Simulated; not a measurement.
# Sn3PdSr, a composed functional: a self-consistent calculation at fixed positions

Program: an electronic-structure code (development build), plane waves with its own PAW datasets. The cell is a known structure type with other elements put in, then strained and with its atoms displaced. It was generated, and needn't be a real material.

## Input

Lengths are in Å, energies in eV and positions fractional. Keys for the starting density, mixing and convergence are left out.

```yaml
crystal:
  lattice:
    - [-0.090769, 4.846582, 0.03098]
    - [4.781545, -0.090769, -0.042472]
    - [2.394132, 2.342351, -5.509572]
  atoms:
    - { symbol: Sn, position: [0.79675, 0.287515, 0.461471] }
    - { symbol: Sn, position: [0.289761, 0.735074, 0.45763] }
    - { symbol: Sn, position: [0.413869, 0.431428, 0.144061] }
    - { symbol: Pd, position: [0.662703, 0.654953, 0.647573] }
    - { symbol: Sr, position: [0.989695, 0.957084, 0.023014] }
kpoints:
  mp_grid: { grid: [4, 4, 3], shift: [0.0, 0.5, 0.5] }
magnetization:
  spin_polarized: false
scf:
  occupations: { method: fermi_dirac }
  lower_state_search: "off"
hamiltonian:
  pseudopotentials: { kind: paw }
  xc: { exchange: r2scan, correlation: pbesol }
basis:
  ecutwfc: 500
```

## Result

- Free energy: -28701.2406 eV per cell, -5740.2481 eV per atom (its zero depends on the PAW datasets)
- Energy extrapolated to zero smearing: -28701.2123 eV per cell
- Valence electrons: 70
- k-points at the start of the run: 24
- Spin: not polarised

Electrons near each atom are the smooth valence density's integral over a sphere (radii in Å: Sn 1.40, Pd 1.40, Sr 1.40). The spheres may overlap, only waves up to 11 Å⁻¹ are summed, and the values aren't ionic charges.

| Atom | Electrons |
|---|---|
| Sn 1 | 12.41 |
| Sn 2 | 12.39 |
| Sn 3 | 12.37 |
| Pd 4 | 17.53 |
| Sr 5 | 8.03 |

Long-wave Fourier components of the smooth valence density, as its integral over the cell times exp(-iG·r), in electrons:

| h k l | d, Å | Re | Im |
|---|---|---|---|
| 0 0 1 | 5.503 | -17.3 | -3.51 |
| 1 0 0 | 4.454 | -9.81 | 7.41 |
| 1 0 1 | 4.413 | -9.54 | -10.4 |
| 0 1 1 | 4.411 | -4.05 | -7.55 |
| 0 1 0 | 4.356 | -15.0 | 9.66 |
| 1 -1 0 | 3.467 | 9.46 | 2.91 |
| 1 1 1 | 3.340 | 8.78 | 5.88 |
| 1 -1 -1 | 2.962 | 15.7 | -9.30 |
| 1 0 -1 | 2.942 | 14.7 | -8.05 |
| 0 1 2 | 2.935 | 11.2 | 10.1 |
| 1 0 2 | 2.907 | 13.6 | 9.81 |
| 1 -1 1 | 2.906 | 19.0 | 3.06 |
| 0 1 -1 | 2.886 | 15.7 | -7.25 |
| 1 1 2 | 2.860 | 16.0 | 4.16 |

This state isn't known to be the ground state.
